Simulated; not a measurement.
# RbHgF3, a composed functional: a self-consistent calculation at fixed positions

Program: an electronic-structure code (development build), plane waves with its own PAW datasets. The cell is strained, with displaced atoms. It was generated, and needn't be a real material.

## Input

Lengths are in Å, energies in eV and positions fractional. Keys for the starting density, mixing and convergence are left out.

```yaml
crystal:
  lattice:
    - [4.493772, 0.009907, 0.010465]
    - [0.009907, 4.500373, 0.006171]
    - [0.010465, 0.006171, 4.512908]
  atoms:
    - { symbol: Rb, position: [0.001515, 0.000871, 0.990259] }
    - { symbol: Hg, position: [0.506544, 0.487475, 0.500013] }
    - { symbol: F, position: [0.984362, 0.50338, 0.499841] }
    - { symbol: F, position: [0.507289, 0.994794, 0.484961] }
    - { symbol: F, position: [0.492574, 0.507788, 0.984214] }
kpoints:
  mp_grid: { grid: [4, 4, 4], shift: [0.0, 0.0, 0.5] }
magnetization:
  spin_polarized: false
scf:
  occupations: { method: fermi_dirac }
  lower_state_search: "off"
hamiltonian:
  pseudopotentials: { kind: paw }
  xc: { exchange: slater, correlation: pbe }
basis:
  ecutwfc: 420
```

## Result

- Free energy: -18910.9684 eV per cell, -3782.1937 eV per atom (its zero depends on the PAW datasets)
- Energy extrapolated to zero smearing: -18910.9652 eV per cell
- Valence electrons: 50
- k-points at the start of the run: 32
- Spin: not polarised

Electrons near each atom are the smooth valence density's integral over a sphere (radii in Å: Rb 1.40, Hg 1.40, F 0.96). The spheres may overlap, only waves up to 11 Å⁻¹ are summed, and the values aren't ionic charges.

| Atom | Electrons |
|---|---|
| Rb 1 | 7.41 |
| Hg 2 | 18.53 |
| F 3 | 6.62 |
| F 4 | 6.61 |
| F 5 | 6.61 |

Long-wave Fourier components of the smooth valence density, as the integral over the cell of the density times exp(-iG·r), in electrons:

| h k l | d, Å | Re | Im |
|---|---|---|---|
| 0 0 1 | 4.513 | -16.1 | 0.39 |
| 0 1 0 | 4.500 | -16.0 | -0.62 |
| 1 0 0 | 4.494 | -16.1 | 1.20 |
| 1 0 1 | 3.192 | 12.0 | -1.40 |
| 0 1 1 | 3.191 | 11.9 | 0.17 |
| 1 1 0 | 3.187 | 11.9 | 0.06 |
| 0 1 -1 | 3.182 | 11.9 | 1.78 |
| 1 0 -1 | 3.177 | 11.8 | -1.89 |
| 1 -1 0 | 3.173 | 11.8 | -1.26 |
| 1 1 1 | 2.610 | 7.32 | 1.01 |
| 1 -1 1 | 2.597 | 7.29 | 3.14 |
| 1 1 -1 | 2.597 | 7.27 | -1.33 |
| 1 -1 -1 | 2.594 | 7.30 | 0.80 |
| 0 0 2 | 2.256 | 25.0 | 2.02 |

This state isn't known to be the ground state.
